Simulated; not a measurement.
# Pb2, r2SCAN: a self-consistent calculation at fixed positions

Program: an electronic-structure code (development build), plane waves with its own PAW datasets. The system is an isolated atom, molecule or cluster in a periodic box.

## Input

Lengths are in Å, energies in eV and positions fractional. Keys for the starting density, mixing and convergence are left out.

```yaml
crystal:
  lattice:
    - [11.45661, 0.0, 0.0]
    - [0.0, 10.434763, 0.0]
    - [0.0, 0.0, 13.403323]
  atoms:
    - { symbol: Pb, position: [0.683885, 0.124126, 0.919525] }
    - { symbol: Pb, position: [0.555376, 0.288216, 0.774628] }
kpoints:
  mp_grid: { grid: [1, 1, 1], shift: [0.0, 0.0, 0.0] }
magnetization:
  spin_polarized: false
scf:
  occupations: { method: fermi_dirac, width: 0.0199 }
  lower_state_search: "off"
hamiltonian:
  pseudopotentials: { kind: paw }
  xc: r2scan
basis:
  ecutwfc: 500
```

## Result

- Free energy: -23837.5841 eV per cell, -11918.7921 eV per atom (its zero depends on the PAW datasets)
- Energy extrapolated to zero smearing: -23837.5566 eV per cell
- Valence electrons: 28
- k-points at the start of the run: 1
- Spin: not polarised

Electrons near each atom are the smooth valence density's integral over a sphere (radii in Å: Pb 1.40). The spheres may overlap, only waves up to 11 Å⁻¹ are summed, and the values aren't ionic charges.

| Atom | Electrons |
|---|---|
| Pb 1 | 11.91 |
| Pb 2 | 11.91 |

Long-wave Fourier components of the smooth valence density, as its integral over the cell times exp(-iG·r), in electrons:

| h k l | d, Å | Re | Im |
|---|---|---|---|
| 0 0 1 | 13.403 | 13.8 | 19.8 |
| 1 0 0 | 11.457 | -17.8 | 16.7 |
| 0 1 0 | 10.435 | 6.21 | -22.0 |
| 1 0 1 | 8.709 | -16.3 | -3.46 |
| 1 0 -1 | 8.709 | 3.61 | 25.3 |
| 0 1 1 | 8.234 | 23.9 | -8.32 |
| 0 1 -1 | 8.234 | -9.01 | -11.0 |
| 1 1 0 | 7.715 | 11.4 | 22.1 |
| 1 -1 0 | 7.715 | -12.9 | -7.80 |
| 0 0 2 | 6.702 | -5.07 | 13.8 |
| 1 1 1 | 6.686 | -10.6 | 20.1 |
| 1 1 -1 | 6.686 | 20.2 | 2.71 |
| 1 -1 1 | 6.686 | -0.31 | -4.70 |
| 1 -1 -1 | 6.686 | -19.7 | 8.74 |

This state isn't known to be the ground state.
